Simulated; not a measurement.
# InAg2Tb, r2SCAN: a self-consistent calculation at fixed positions

Program: an electronic-structure code (development build), plane waves with its own PAW datasets. The cell is strained, with displaced atoms. It was generated, and needn't be a real material.

## Input

Lengths are in Å, energies in eV and positions fractional. Keys for the starting density, mixing and convergence are left out.

```yaml
crystal:
  lattice:
    - [-0.045122, 3.444658, 3.646923]
    - [3.410446, 0.02791, 3.57389]
    - [3.275181, 3.236362, 0.163174]
  atoms:
    - { symbol: In, position: [0.011317, 0.999705, 0.982476] }
    - { symbol: Ag, position: [0.248557, 0.251854, 0.23865] }
    - { symbol: Ag, position: [0.746332, 0.766559, 0.740841] }
    - { symbol: Tb, position: [0.500359, 0.494251, 0.500901] }
kpoints:
  mp_grid: { grid: [5, 5, 5], shift: [0.5, 0.0, 0.0] }
magnetization:
  spin_polarized: true
scf:
  occupations: { method: gaussian, width: 0.2363 }
hamiltonian:
  pseudopotentials: { kind: paw }
  xc: r2scan
basis:
  ecutwfc: 500
```

## Result

- Free energy: -30777.8639 eV per cell, -7694.4660 eV per atom (its zero depends on the PAW datasets)
- Energy extrapolated to zero smearing: -30777.8410 eV per cell
- Valence electrons: 70
- k-points at the start of the run: 63
- Spin: collinear
- Total spin moment of the cell: about 6.1 μB

Electrons near each atom are the smooth valence density's integral over a sphere (radii in Å: In 1.40, Ag 1.40, Tb 1.40). The spheres may overlap, only waves up to 11 Å⁻¹ are summed, and the values aren't ionic charges. The spin moments are the program's own, from other spheres that don't overlap.

| Atom | Electrons | Spin moment, μB |
|---|---|---|
| In 1 | 11.58 | -0.01 |
| Ag 2 | 18.25 | 0.00 |
| Ag 3 | 18.23 | 0.00 |
| Tb 4 | 16.81 | 5.99 |

Long-wave Fourier components of the smooth valence density, as its integral over the cell times exp(-iG·r), in electrons:

| h k l | d, Å | Re | Im |
|---|---|---|---|
| 1 0 0 | 4.056 | -4.75 | -0.64 |
| 1 1 1 | 3.975 | -5.85 | -0.04 |
| 0 1 0 | 3.943 | -3.08 | -0.56 |
| 0 0 1 | 3.734 | -4.18 | 1.08 |
| 1 1 0 | 3.521 | -6.52 | 1.02 |
| 0 1 1 | 3.361 | -6.54 | 1.13 |
| 1 0 1 | 3.317 | -6.43 | -1.96 |
| 2 1 1 | 2.503 | 37.7 | 0.90 |
| 1 2 1 | 2.467 | 37.1 | 0.13 |
| 1 -1 0 | 2.429 | 36.4 | 0.75 |
| 1 0 -1 | 2.397 | 35.9 | -2.05 |
| 0 1 -1 | 2.334 | 34.8 | -2.71 |
| 1 1 2 | 2.298 | 34.2 | 2.78 |
| 2 2 1 | 2.151 | -1.56 | -0.70 |

This state isn't known to be the ground state. An open f shell has many self-consistent states, and a run often ends in a higher one.
